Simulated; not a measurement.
# Ge5NdBaCo2, r2SCAN: a self-consistent calculation at fixed positions

Program: an electronic-structure code (development build), plane waves with its own PAW datasets. The cell is a known structure type with other elements put in, at an estimated volume. It was generated, and needn't be a real material.

## Input

Lengths are in Å, energies in eV and positions fractional. Keys for the starting density, mixing and convergence are left out.

```yaml
crystal:
  lattice:
    - [4.452217, 0.0, 0.0]
    - [0.0, 4.417929, 0.0]
    - [0.0, 0.0, 8.467169]
  atoms:
    - { symbol: Ge, position: [0.0, 0.0, 0.5] }
    - { symbol: Ge, position: [0.5, 0.0, 0.1971] }
    - { symbol: Ge, position: [0.5, 0.0, 0.8029] }
    - { symbol: Ge, position: [0.0, 0.5, 0.1982] }
    - { symbol: Ge, position: [0.0, 0.5, 0.8018] }
    - { symbol: Nd, position: [0.5, 0.5, 0.0] }
    - { symbol: Ba, position: [0.5, 0.5, 0.5] }
    - { symbol: Co, position: [0.0, 0.0, 0.2456] }
    - { symbol: Co, position: [0.0, 0.0, 0.7544] }
kpoints:
  mp_grid: { grid: [4, 4, 2], shift: [0.0, 0.5, 0.5] }
magnetization:
  spin_polarized: false
scf:
  occupations: { method: fermi_dirac }
  lower_state_search: standard
hamiltonian:
  pseudopotentials: { kind: paw }
  xc: r2scan
basis:
  ecutwfc: 500
```

## Result

- Free energy: -45085.6220 eV per cell, -5009.5136 eV per atom (its zero depends on the PAW datasets)
- Energy extrapolated to zero smearing: -45085.4080 eV per cell
- Valence electrons: 128
- k-points at the start of the run: 6
- Spin: not polarised

Electrons near each atom are the smooth valence density's integral over a sphere (radii in Å: Ge 1.40, Nd 1.40, Ba 1.40, Co 1.39). The spheres may overlap, only waves up to 11 Å⁻¹ are summed, and the values aren't ionic charges.

| Atom | Electrons |
|---|---|
| Ge 1 | 13.32 |
| Ge 2 | 13.26 |
| Ge 3 | 13.26 |
| Ge 4 | 13.26 |
| Ge 5 | 13.26 |
| Nd 6 | 11.90 |
| Ba 7 | 7.52 |
| Co 8 | 17.38 |
| Co 9 | 17.38 |

Long-wave Fourier components of the smooth valence density, as its integral over the cell times exp(-iG·r), in electrons:

| h k l | d, Å | Re | Im |
|---|---|---|---|
| 0 0 1 | 8.467 | 8.79 | 0.00 |
| 1 0 0 | 4.452 | 25.6 | 0.00 |
| 0 1 0 | 4.418 | 25.6 | 0.00 |
| 0 0 2 | 4.234 | -38.8 | 0.00 |
| 1 0 1 | 3.941 | -14.1 | 0.00 |
| 1 0 -1 | 3.941 | -14.1 | 0.00 |
| 0 1 1 | 3.917 | -13.7 | 0.00 |
| 0 1 -1 | 3.917 | -13.7 | 0.00 |
| 1 1 0 | 3.136 | 6.76 | 0.00 |
| 1 -1 0 | 3.136 | 6.76 | 0.00 |
| 1 0 2 | 3.068 | -26.2 | 0.00 |
| 1 0 -2 | 3.068 | -26.2 | 0.00 |
| 0 1 2 | 3.057 | -25.8 | 0.00 |
| 0 1 -2 | 3.057 | -25.8 | 0.00 |

This state isn't known to be the ground state.
